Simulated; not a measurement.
# Sr2Mo2O8, PBE with spin-orbit coupling: a self-consistent calculation at fixed positions

Program: an electronic-structure code (development build), plane waves with its own PAW datasets. The cell is a known structure type with other elements put in, at an estimated volume. It was generated, and needn't be a real material.

## Input

Lengths are in Å, energies in eV and positions fractional. Keys for the starting density, mixing and convergence are left out.

```yaml
crystal:
  lattice:
    - [0.0, 5.388281, 0.0]
    - [5.388281, 0.0, 0.0]
    - [2.69414, 2.69414, -6.188869]
  atoms:
    - { symbol: Sr, position: [0.875, 0.625, 0.75] }
    - { symbol: Sr, position: [0.125, 0.375, 0.25] }
    - { symbol: Mo, position: [0.375, 0.125, 0.75] }
    - { symbol: Mo, position: [0.625, 0.875, 0.25] }
    - { symbol: O, position: [0.18532, 0.27827, 0.90008] }
    - { symbol: O, position: [0.77827, 0.9146, 0.40008] }
    - { symbol: O, position: [0.4146, 0.82165, 0.90008] }
    - { symbol: O, position: [0.32165, 0.68532, 0.40008] }
    - { symbol: O, position: [0.81468, 0.72173, 0.09992] }
    - { symbol: O, position: [0.22173, 0.0854, 0.59992] }
    - { symbol: O, position: [0.5854, 0.17835, 0.09992] }
    - { symbol: O, position: [0.67835, 0.31468, 0.59992] }
kpoints:
  mp_grid: { grid: [4, 4, 3], shift: [0.0, 0.0, 0.0] }
magnetization:
  noncollinear: true
  spin_orbit: true
scf:
  occupations: { method: fermi_dirac }
hamiltonian:
  pseudopotentials: { kind: paw_fr }
  xc: pbe
basis:
  ecutwfc: 420
```

## Result

- Free energy: -21551.4432 eV per cell, -1795.9536 eV per atom (its zero depends on the PAW datasets)
- Energy extrapolated to zero smearing: -21551.4432 eV per cell
- Valence electrons: 96
- k-points at the start of the run: 26
- Spin: spinor wavefunctions, with every site's spin moment under 0.01 μB

Electrons near each atom are the smooth valence density's integral over a sphere (radii in Å: Sr 1.40, Mo 1.40, O 0.95). The spheres may overlap, only waves up to 11 Å⁻¹ are summed, and the values aren't ionic charges.

| Atom | Electrons |
|---|---|
| Sr 1 | 7.96 |
| Sr 2 | 7.96 |
| Mo 3 | 15.99 |
| Mo 4 | 15.99 |
| O 5 | 5.90 |
| O 6 | 5.90 |
| O 7 | 5.90 |
| O 8 | 5.90 |
| O 9 | 5.90 |
| O 10 | 5.90 |
| O 11 | 5.90 |
| O 12 | 5.90 |

Long-wave Fourier components of the smooth valence density, as its integral over the cell times exp(-iG·r), in electrons:

| h k l | d, Å | Re | Im |
|---|---|---|---|
| 0 1 0 | 4.941 | 13.1 | 0.00 |
| 0 1 1 | 4.941 | 13.1 | 0.00 |
| 1 0 0 | 4.941 | -13.1 | 0.00 |
| 1 0 1 | 4.941 | 13.1 | 0.00 |
| 0 1 2 | 3.276 | -14.4 | 0.00 |
| 0 1 -1 | 3.276 | -14.4 | 0.00 |
| 1 0 2 | 3.276 | 14.4 | 0.00 |
| 1 0 -1 | 3.276 | -14.4 | 0.00 |
| 1 -1 1 | 3.244 | 28.6 | 0.00 |
| 1 -1 -1 | 3.244 | -28.6 | 0.00 |
| 1 1 0 | 3.244 | -28.6 | 0.00 |
| 1 1 2 | 3.244 | 28.6 | 0.00 |
| 0 0 2 | 3.094 | -13.7 | 0.00 |
| 0 2 1 | 2.694 | 7.68 | 0.00 |

This state isn't known to be the ground state.
